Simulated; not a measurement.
# O4Zr2, Hartree-Fock: a self-consistent calculation at fixed positions

Program: an electronic-structure code (development build), plane waves with its own PAW datasets. The cell matches entry 1526427 of the Crystallography Open Database, at 1.049 times its volume per atom.

## Input

Lengths are in Å, energies in eV and positions fractional. Keys for the starting density, mixing and convergence are left out.

```yaml
crystal:
  lattice:
    - [3.67027, 0.0, 0.0]
    - [0.0, 3.67027, 0.0]
    - [0.0, 0.0, 5.296081]
  atoms:
    - { symbol: O, position: [0.0, 0.5, 0.201] }
    - { symbol: O, position: [0.0, 0.5, 0.701] }
    - { symbol: O, position: [0.5, 0.0, 0.299] }
    - { symbol: O, position: [0.5, 0.0, 0.799] }
    - { symbol: Zr, position: [0.0, 0.0, 0.0] }
    - { symbol: Zr, position: [0.5, 0.5, 0.5] }
kpoints:
  mp_grid: { grid: [3, 3, 2], shift: [0, 0, 0] }
magnetization:
  spin_polarized: false
scf:
  occupations: { method: fermi_dirac, width: 0.0551 }
hamiltonian:
  pseudopotentials: { kind: paw }
  xc: hf
basis:
  ecutwfc: 420
```

## Result

The hybrid ran on the mesh above. Its free energy and density were then corrected to a 5×5×4 mesh, by adding the change that a PBE run showed between the two meshes.

- Free energy: -10525.4825 eV per cell, -1754.2471 eV per atom (its zero depends on the PAW datasets)
- Valence electrons: 48
- k-points at the start of the run: 6
- Spin: not polarised

Electrons near each atom are the smooth valence density's integral over a sphere (radii in Å: O 0.95, Zr 1.40). The spheres may overlap, only waves up to 11 Å⁻¹ are summed, and the values aren't ionic charges.

| Atom | Electrons |
|---|---|
| O 1 | 5.93 |
| O 2 | 5.93 |
| O 3 | 5.93 |
| O 4 | 5.93 |
| Zr 5 | 9.74 |
| Zr 6 | 9.74 |

Long-wave Fourier components of the smooth valence density, as its integral over the cell times exp(-iG·r), in electrons:

| h k l | d, Å | Re | Im |
|---|---|---|---|
| 0 1 1 | 3.017 | 11.4 | 0.00 |
| 0 1 -1 | 3.017 | 11.4 | 0.00 |
| 1 0 1 | 3.017 | 11.4 | 0.00 |
| 1 0 -1 | 3.017 | 11.4 | 0.00 |
| 0 0 2 | 2.648 | -4.10 | 0.00 |
| 1 1 0 | 2.595 | -7.32 | 0.00 |
| 1 -1 0 | 2.595 | -7.32 | 0.00 |
| 0 1 2 | 2.147 | 0.00 | 7.99 |
| 0 1 -2 | 2.147 | 0.00 | -7.99 |
| 1 0 2 | 2.147 | 0.00 | -7.99 |
| 1 0 -2 | 2.147 | 0.00 | 7.99 |
| 1 1 2 | 1.853 | 14.4 | 0.00 |
| 1 1 -2 | 1.853 | 14.4 | 0.00 |
| 1 -1 2 | 1.853 | 14.4 | 0.00 |

This state isn't known to be the ground state.
